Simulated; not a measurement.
# Sb2Te4Sn, PBEsol: a self-consistent calculation at fixed positions

Program: an electronic-structure code (development build), plane waves with its own PAW datasets. The cell matches entry 1541874 of the Crystallography Open Database, at 1.025 times its volume per atom.

## Input

Lengths are in Å, energies in eV and positions fractional. Keys for the starting density, mixing and convergence are left out.

```yaml
crystal:
  lattice:
    - [4.345066, 0.0, 0.0]
    - [-2.172533, 3.762938, 0.0]
    - [-2.172533, 1.254313, 14.013091]
  atoms:
    - { symbol: Sb, position: [0.432, 0.568, 0.296] }
    - { symbol: Sb, position: [0.568, 0.432, 0.704] }
    - { symbol: Te, position: [0.146, 0.854, 0.438] }
    - { symbol: Te, position: [0.854, 0.146, 0.562] }
    - { symbol: Sn, position: [0.0, 0.0, 0.0] }
    - { symbol: Te, position: [0.284, 0.716, 0.852] }
    - { symbol: Te, position: [0.716, 0.284, 0.148] }
kpoints:
  mp_grid: { grid: [5, 5, 2], shift: [0.5, 0.5, 0.5] }
magnetization:
  spin_polarized: false
scf:
  occupations: { method: fermi_dirac, width: 0.0734 }
  lower_state_search: "off"
hamiltonian:
  pseudopotentials: { kind: paw }
  xc: pbesol
basis:
  ecutwfc: 420
```

## Result

- Free energy: -46372.1981 eV per cell, -6624.5997 eV per atom (its zero depends on the PAW datasets)
- Energy extrapolated to zero smearing: -46372.1874 eV per cell
- Valence electrons: 108
- k-points at the start of the run: 15
- Spin: not polarised

Electrons near each atom are the smooth valence density's integral over a sphere (radii in Å: Sb 1.40, Te 1.40, Sn 1.40). The spheres may overlap, only waves up to 11 Å⁻¹ are summed, and the values aren't ionic charges.

| Atom | Electrons |
|---|---|
| Sb 1 | 12.84 |
| Sb 2 | 12.84 |
| Te 3 | 14.01 |
| Te 4 | 14.01 |
| Sn 5 | 12.00 |
| Te 6 | 14.00 |
| Te 7 | 14.00 |

Long-wave Fourier components of the smooth valence density, as its integral over the cell times exp(-iG·r), in electrons:

| h k l | d, Å | Re | Im |
|---|---|---|---|
| 0 0 1 | 14.013 | -4.88 | 0.00 |
| 0 0 2 | 7.006 | 2.19 | 0.00 |
| 0 0 3 | 4.671 | -4.76 | 0.00 |
| 0 1 0 | 3.748 | -0.52 | 0.00 |
| 1 0 0 | 3.748 | -0.52 | 0.00 |
| 1 -1 -1 | 3.748 | -0.51 | 0.00 |
| 0 1 1 | 3.704 | -2.80 | 0.00 |
| 1 0 -1 | 3.704 | -2.80 | 0.00 |
| 1 -1 0 | 3.704 | -2.80 | 0.00 |
| 0 1 -1 | 3.543 | 2.05 | 0.00 |
| 1 0 1 | 3.543 | 2.05 | 0.00 |
| 1 -1 -2 | 3.543 | 2.05 | 0.00 |
| 0 0 4 | 3.503 | -0.56 | 0.00 |
| 0 1 2 | 3.435 | -1.50 | 0.00 |

This state isn't known to be the ground state.
